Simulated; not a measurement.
# Ir2Li2Ga4, PBE: a self-consistent calculation at fixed positions

Program: an electronic-structure code (development build), plane waves with its own PAW datasets. The cell is strained, with displaced atoms. It was generated, and needn't be a real material.

## Input

Lengths are in Å, energies in eV and positions fractional. Keys for the starting density, mixing and convergence are left out.

```yaml
crystal:
  lattice:
    - [-2.967756, 5.845813, 2.942048]
    - [2.893744, -0.048187, 2.96441]
    - [2.862648, 2.878898, -0.017091]
  atoms:
    - { symbol: Ir, position: [0.958946, 0.962189, 0.057765] }
    - { symbol: Ir, position: [0.467415, 0.505358, 0.967734] }
    - { symbol: Li, position: [0.260679, 0.7268, 0.485633] }
    - { symbol: Li, position: [0.752442, 0.256316, 0.539738] }
    - { symbol: Ga, position: [0.147092, 0.367645, 0.238623] }
    - { symbol: Ga, position: [0.627346, 0.886999, 0.260798] }
    - { symbol: Ga, position: [0.396362, 0.100329, 0.739015] }
    - { symbol: Ga, position: [0.842911, 0.657045, 0.710924] }
kpoints:
  mp_grid: { grid: [3, 5, 5], shift: [0.0, 0.0, 0.5] }
magnetization:
  spin_polarized: false
scf:
  occupations: { method: cold, width: 0.0585 }
  lower_state_search: "off"
hamiltonian:
  pseudopotentials: { kind: paw }
  xc: pbe
basis:
  ecutwfc: 420
```

## Result

- Free energy: -39412.5156 eV per cell, -4926.5645 eV per atom (its zero depends on the PAW datasets)
- Energy extrapolated to zero smearing: -39412.5154 eV per cell
- Valence electrons: 92
- k-points at the start of the run: 38
- Spin: not polarised

Electrons near each atom are the smooth valence density's integral over a sphere (radii in Å: Ir 1.40, Li 1.40, Ga 1.40). The spheres may overlap, only waves up to 11 Å⁻¹ are summed, and the values aren't ionic charges.

| Atom | Electrons |
|---|---|
| Ir 1 | 16.40 |
| Ir 2 | 16.65 |
| Li 3 | 3.45 |
| Li 4 | 3.60 |
| Ga 5 | 12.62 |
| Ga 6 | 12.80 |
| Ga 7 | 12.70 |
| Ga 8 | 12.77 |

Long-wave Fourier components of the smooth valence density, as its integral over the cell times exp(-iG·r), in electrons:

| h k l | d, Å | Re | Im |
|---|---|---|---|
| 1 0 0 | 6.792 | -4.35 | 2.56 |
| 0 1 0 | 3.580 | 2.65 | 4.72 |
| 1 0 1 | 3.504 | -2.41 | -9.98 |
| 0 1 1 | 3.475 | -2.05 | -4.13 |
| 1 -1 0 | 3.413 | 20.4 | 4.32 |
| 2 0 0 | 3.396 | 11.7 | 9.73 |
| 0 0 1 | 3.364 | 14.3 | -1.68 |
| 1 1 1 | 3.338 | 22.2 | 6.04 |
| 1 1 0 | 2.967 | -13.8 | 7.98 |
| 2 0 1 | 2.912 | -12.3 | 5.57 |
| 1 -1 -1 | 2.896 | -12.4 | 6.83 |
| 2 -1 0 | 2.701 | 8.32 | 2.48 |
| 1 0 -1 | 2.686 | 1.48 | 4.38 |
| 2 1 1 | 2.672 | 2.23 | 2.16 |

This state isn't known to be the ground state.
